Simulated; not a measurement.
# S4Cu2Sc2, r2SCAN: a self-consistent calculation at fixed positions

Program: an electronic-structure code (development build), plane waves with its own PAW datasets. The cell is strained, with displaced atoms. It was generated, and needn't be a real material. It carries a charge of -2 e.

## Input

Lengths are in Å, energies in eV and positions fractional. Keys for the starting density, mixing and convergence are left out.

```yaml
crystal:
  lattice:
    - [5.734271, 3.314964, 0.005408]
    - [-1.792735, 3.10939, 0.008932]
    - [-0.002878, 0.015185, 6.307301]
  atoms:
    - { symbol: S, position: [0.175568, 0.518163, 0.778718] }
    - { symbol: S, position: [0.659109, 0.956077, 0.810219] }
    - { symbol: S, position: [0.332701, 0.064874, 0.252289] }
    - { symbol: S, position: [0.816297, 0.489426, 0.233972] }
    - { symbol: Cu, position: [0.180054, 0.49082, 0.398408] }
    - { symbol: Cu, position: [0.671642, 0.003675, 0.405982] }
    - { symbol: Sc, position: [0.01108, 0.989127, 0.9848] }
    - { symbol: Sc, position: [0.507887, 0.419465, 0.002105] }
kpoints:
  mp_grid: { grid: [3, 5, 3], shift: [0.0, 0.0, 0.5] }
magnetization:
  spin_polarized: true
scf:
  occupations: { method: fermi_dirac, width: 0.049 }
hamiltonian:
  pseudopotentials: { kind: paw }
  xc: r2scan
total_charge: -2
basis:
  ecutwfc: 500
```

## Result

- Free energy: -21156.5593 eV per cell, -2644.5699 eV per atom (its zero depends on the PAW datasets)
- Energy extrapolated to zero smearing: -21156.5436 eV per cell
- Valence electrons: 86
- k-points at the start of the run: 23
- Spin: collinear
- Total spin moment of the cell: about -1.3 μB

Electrons near each atom are the smooth valence density's integral over a sphere (radii in Å: S 1.32, Cu 1.40, Sc 1.40). The spheres may overlap, only waves up to 11 Å⁻¹ are summed, and the values aren't ionic charges. The spin moments are the program's own, from other spheres that don't overlap.

| Atom | Electrons | Spin moment, μB |
|---|---|---|
| S 1 | 5.61 | 0.00 |
| S 2 | 5.66 | -0.01 |
| S 3 | 5.85 | -0.02 |
| S 4 | 5.67 | -0.02 |
| Cu 5 | 18.87 | -0.03 |
| Cu 6 | 18.68 | -0.03 |
| Sc 7 | 9.85 | -0.36 |
| Sc 8 | 10.12 | -0.24 |

Long-wave Fourier components of the smooth valence density, as the integral over the cell of the density times exp(-iG·r), in electrons:

| h k l | d, Å | Re | Im |
|---|---|---|---|
| 1 0 0 | 6.623 | -1.80 | -0.64 |
| 0 0 1 | 6.307 | -6.93 | -20.0 |
| 1 0 1 | 4.571 | 0.35 | 2.08 |
| 1 0 -1 | 4.564 | 0.63 | -0.38 |
| 0 1 0 | 3.589 | 0.54 | -4.64 |
| 2 0 0 | 3.312 | -11.3 | -26.4 |
| 1 1 0 | 3.157 | -7.83 | 29.6 |
| 1 -1 0 | 3.154 | -4.81 | 22.1 |
| 0 0 2 | 3.154 | 12.5 | 31.8 |
| 0 1 1 | 3.126 | -2.66 | -0.18 |
| 0 1 -1 | 3.113 | 3.73 | -2.68 |
| 2 0 1 | 2.934 | 20.7 | 27.3 |
| 2 0 -1 | 2.930 | 30.5 | 5.25 |
| 1 0 2 | 2.849 | -0.09 | 1.56 |

This state isn't known to be the ground state.
